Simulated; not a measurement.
# Ta2O5, r2SCAN with spin-orbit coupling: a self-consistent calculation at fixed positions

Program: an electronic-structure code (development build), plane waves with its own PAW datasets. The cell is strained, with displaced atoms. It was generated, and needn't be a real material.

## Input

Lengths are in Å, energies in eV and positions fractional. Keys for the starting density, mixing and convergence are left out.

```yaml
crystal:
  lattice:
    - [2.57286702, 2.33996577, 0.0363244]
    - [2.5608413, -2.32659367, -0.03315131]
    - [1.79283167, -0.07753376, -5.47162954]
  atoms:
    - { symbol: Ta, position: [0.21738424, 0.21677553, 0.72971776] }
    - { symbol: Ta, position: [0.78353237, 0.79159459, 0.2679803] }
    - { symbol: O, position: [0.36239058, 0.02160402, 0.06388062] }
    - { symbol: O, position: [0.97117751, 0.65268982, 0.94175185] }
    - { symbol: O, position: [0.774433, 0.39576818, 0.67823513] }
    - { symbol: O, position: [0.58716455, 0.22592764, 0.32390506] }
    - { symbol: O, position: [0.19816666, 0.8101317, 0.50061512] }
kpoints:
  mp_grid: { grid: [5, 5, 4], shift: [0.5, 0.0, 0.0] }
magnetization:
  noncollinear: true
  spin_orbit: true
scf:
  occupations: { method: cold, width: 0.0411 }
hamiltonian:
  pseudopotentials: { kind: paw_fr }
  xc: r2scan
basis:
  ecutwfc: 500
```

## Result

- Free energy: -22684.6079 eV per cell, -3240.6583 eV per atom (its zero depends on the PAW datasets)
- Energy extrapolated to zero smearing: -22684.6079 eV per cell
- Valence electrons: 56
- k-points at the start of the run: 51
- Spin: spinor wavefunctions, with every site's spin moment under 0.01 μB

Electrons near each atom are the smooth valence density's integral over a sphere (radii in Å: Ta 1.40, O 0.95). The spheres may overlap, only waves up to 11 Å⁻¹ are summed, and the values aren't ionic charges.

| Atom | Electrons |
|---|---|
| Ta 1 | 12.28 |
| Ta 2 | 12.29 |
| O 3 | 5.85 |
| O 4 | 5.83 |
| O 5 | 6.12 |
| O 6 | 6.10 |
| O 7 | 5.89 |

Long-wave Fourier components of the smooth valence density, as its integral over the cell times exp(-iG·r), in electrons:

| h k l | d, Å | Re | Im |
|---|---|---|---|
| 0 0 1 | 5.471 | -2.44 | -0.14 |
| 1 0 0 | 3.396 | 2.79 | -0.11 |
| 0 1 0 | 3.348 | 4.04 | 0.03 |
| 0 1 1 | 3.211 | 11.0 | -5.03 |
| 1 0 1 | 3.176 | 10.7 | 5.94 |
| 0 0 2 | 2.736 | -5.97 | -0.36 |
| 1 0 -1 | 2.662 | -6.62 | -7.33 |
| 0 1 -1 | 2.597 | -6.84 | 8.05 |
| 1 1 1 | 2.541 | -1.05 | 0.64 |
| 1 1 0 | 2.440 | -7.25 | 0.39 |
| 0 1 2 | 2.414 | -1.87 | 8.19 |
| 1 0 2 | 2.367 | -1.62 | -7.61 |
| 1 -1 0 | 2.333 | -2.23 | -14.1 |
| 1 1 2 | 2.190 | -3.79 | -0.14 |

This state isn't known to be the ground state.
